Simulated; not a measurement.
# O7Zn2V2, r2SCAN: a self-consistent calculation at fixed positions

Program: an electronic-structure code (development build), plane waves with its own PAW datasets. The cell is strained, with displaced atoms. It was generated, and needn't be a real material.

## Input

Lengths are in Å, energies in eV and positions fractional. Keys for the starting density, mixing and convergence are left out.

```yaml
crystal:
  lattice:
    - [3.40769537, 4.04927058, 0.04367101]
    - [3.52909766, -4.1489944, -0.07877827]
    - [1.60306107, -0.09203528, -4.69168787]
  atoms:
    - { symbol: O, position: [0.40126835, 0.41217385, 0.7696234] }
    - { symbol: O, position: [0.59210726, 0.58620534, 0.2032962] }
    - { symbol: O, position: [0.36675434, 0.05334666, 0.27785079] }
    - { symbol: O, position: [0.93585899, 0.63479188, 0.71073141] }
    - { symbol: O, position: [0.63796439, 0.94883412, 0.67951719] }
    - { symbol: O, position: [0.04857473, 0.3808846, 0.30646576] }
    - { symbol: Zn, position: [0.30223269, 0.69170008, 0.48079522] }
    - { symbol: Zn, position: [0.69149604, 0.31737119, 0.50373656] }
    - { symbol: V, position: [0.21130797, 0.21764795, 0.09769155], spin: 2.0 }
    - { symbol: V, position: [0.78969054, 0.79531375, 0.92344952], spin: 2.0 }
    - { symbol: O, position: [0.99723943, 0.0097874, 0.99704324] }
kpoints:
  mp_grid: { grid: [4, 4, 4], shift: [0.0, 0.5, 0.0] }
magnetization:
  spin_polarized: true
scf:
  occupations: { method: cold, width: 0.011 }
hamiltonian:
  pseudopotentials: { kind: paw }
  xc: r2scan
basis:
  ecutwfc: 500
```

## Result

- Free energy: -16470.4006 eV per cell, -1497.3091 eV per atom (its zero depends on the PAW datasets)
- Energy extrapolated to zero smearing: -16470.4006 eV per cell
- Valence electrons: 92
- k-points at the start of the run: 32
- Spin: collinear, with every site's spin moment under 0.01 μB

Electrons near each atom are the smooth valence density's integral over a sphere (radii in Å: O 0.95, Zn 1.40, V 1.40). The spheres may overlap, only waves up to 11 Å⁻¹ are summed, and the values aren't ionic charges.

| Atom | Electrons |
|---|---|
| O 1 | 5.78 |
| O 2 | 5.88 |
| O 3 | 5.93 |
| O 4 | 5.77 |
| O 5 | 5.76 |
| O 6 | 5.77 |
| Zn 7 | 11.51 |
| Zn 8 | 11.70 |
| V 9 | 15.38 |
| V 10 | 15.60 |
| O 11 | 5.99 |

Long-wave Fourier components of the smooth valence density, as the integral over the cell of the density times exp(-iG·r), in electrons:

| h k l | d, Å | Re | Im |
|---|---|---|---|
| 0 1 0 | 5.162 | -3.99 | -0.06 |
| 1 0 0 | 5.073 | -2.30 | 0.41 |
| 0 0 1 | 4.682 | -1.24 | -1.97 |
| 1 -1 0 | 4.096 | 12.8 | 0.29 |
| 0 1 1 | 4.074 | 0.31 | 0.66 |
| 1 0 1 | 3.933 | -3.08 | 0.66 |
| 1 1 0 | 3.276 | -5.99 | 0.59 |
| 1 1 1 | 3.226 | -40.4 | 0.03 |
| 1 -1 -1 | 3.129 | 35.1 | -0.80 |
| 1 0 -1 | 3.096 | 25.5 | -0.20 |
| 0 1 -1 | 3.071 | 23.7 | 0.02 |
| 1 -1 1 | 3.039 | 35.2 | 0.93 |
| 0 2 1 | 2.583 | -5.37 | -0.95 |
| 0 2 0 | 2.581 | -9.82 | 1.13 |

This state isn't known to be the ground state.
